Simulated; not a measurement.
# LiCs2F6Ga, a composed functional: a self-consistent calculation at fixed positions

Program: an electronic-structure code (development build), plane waves with its own PAW datasets. The cell is strained, with displaced atoms. It was generated, and needn't be a real material.

## Input

Lengths are in Å, energies in eV and positions fractional. Keys for the starting density, mixing and convergence are left out.

```yaml
crystal:
  lattice:
    - [3.100738, 5.459647, -0.017755]
    - [-3.245386, 5.54316, 0.000172]
    - [-0.014591, -0.008262, 5.149382]
  atoms:
    - { symbol: Li, position: [0.000587, 0.027356, 0.533221] }
    - { symbol: Cs, position: [0.340554, 0.326958, 0.232057] }
    - { symbol: Cs, position: [0.666917, 0.650584, 0.737137] }
    - { symbol: F, position: [0.179412, 0.122802, 0.752182] }
    - { symbol: F, position: [0.739326, 0.111865, 0.774847] }
    - { symbol: F, position: [0.129277, 0.689549, 0.776075] }
    - { symbol: F, position: [0.255528, 0.887685, 0.274574] }
    - { symbol: F, position: [0.85277, 0.860244, 0.274543] }
    - { symbol: F, position: [0.884756, 0.279265, 0.261807] }
    - { symbol: Ga, position: [0.982435, 0.003363, 0.013085] }
kpoints:
  mp_grid: { grid: [4, 3, 4], shift: [0.0, 0.5, 0.0] }
magnetization:
  spin_polarized: false
scf:
  occupations: { method: fermi_dirac }
  lower_state_search: "off"
hamiltonian:
  pseudopotentials: { kind: paw }
  xc: { exchange: { pbe: 0.69, b88: 0.31 }, correlation: pbe }
total_charge: -1
basis:
  ecutwfc: 420
```

## Result

- Free energy: -20202.6114 eV per cell, -2020.2611 eV per atom (its zero depends on the PAW datasets)
- Energy extrapolated to zero smearing: -20202.5676 eV per cell
- Valence electrons: 77
- k-points at the start of the run: 26
- Spin: not polarised

Electrons near each atom are the smooth valence density's integral over a sphere (radii in Å: Li 1.40, Cs 1.40, F 0.96, Ga 1.40). The spheres may overlap, only waves up to 11 Å⁻¹ are summed, and the values aren't ionic charges.

| Atom | Electrons |
|---|---|
| Li 1 | 3.90 |
| Cs 2 | 6.73 |
| Cs 3 | 6.72 |
| F 4 | 6.70 |
| F 5 | 6.78 |
| F 6 | 6.69 |
| F 7 | 6.73 |
| F 8 | 6.71 |
| F 9 | 6.72 |
| Ga 10 | 12.78 |

Long-wave Fourier components of the smooth valence density, as its integral over the cell times exp(-iG·r), in electrons:

| h k l | d, Å | Re | Im |
|---|---|---|---|
| 0 1 0 | 5.559 | 22.6 | -0.94 |
| 1 1 0 | 5.500 | 18.5 | 0.94 |
| 1 0 0 | 5.434 | 22.9 | 0.13 |
| 0 0 1 | 5.149 | 8.57 | -0.39 |
| 0 1 1 | 3.784 | 4.91 | -2.76 |
| 0 1 -1 | 3.772 | 9.24 | 0.31 |
| 1 1 -1 | 3.765 | 8.91 | 5.17 |
| 1 1 1 | 3.753 | 7.39 | 2.36 |
| 1 0 -1 | 3.750 | 8.03 | 2.20 |
| 1 0 1 | 3.726 | 7.06 | -1.37 |
| 1 2 0 | 3.211 | 7.66 | -0.80 |
| 1 -1 0 | 3.172 | 11.1 | 0.43 |
| 2 1 0 | 3.139 | 8.05 | 3.01 |
| 0 2 0 | 2.780 | 0.17 | -3.12 |

This state isn't known to be the ground state.
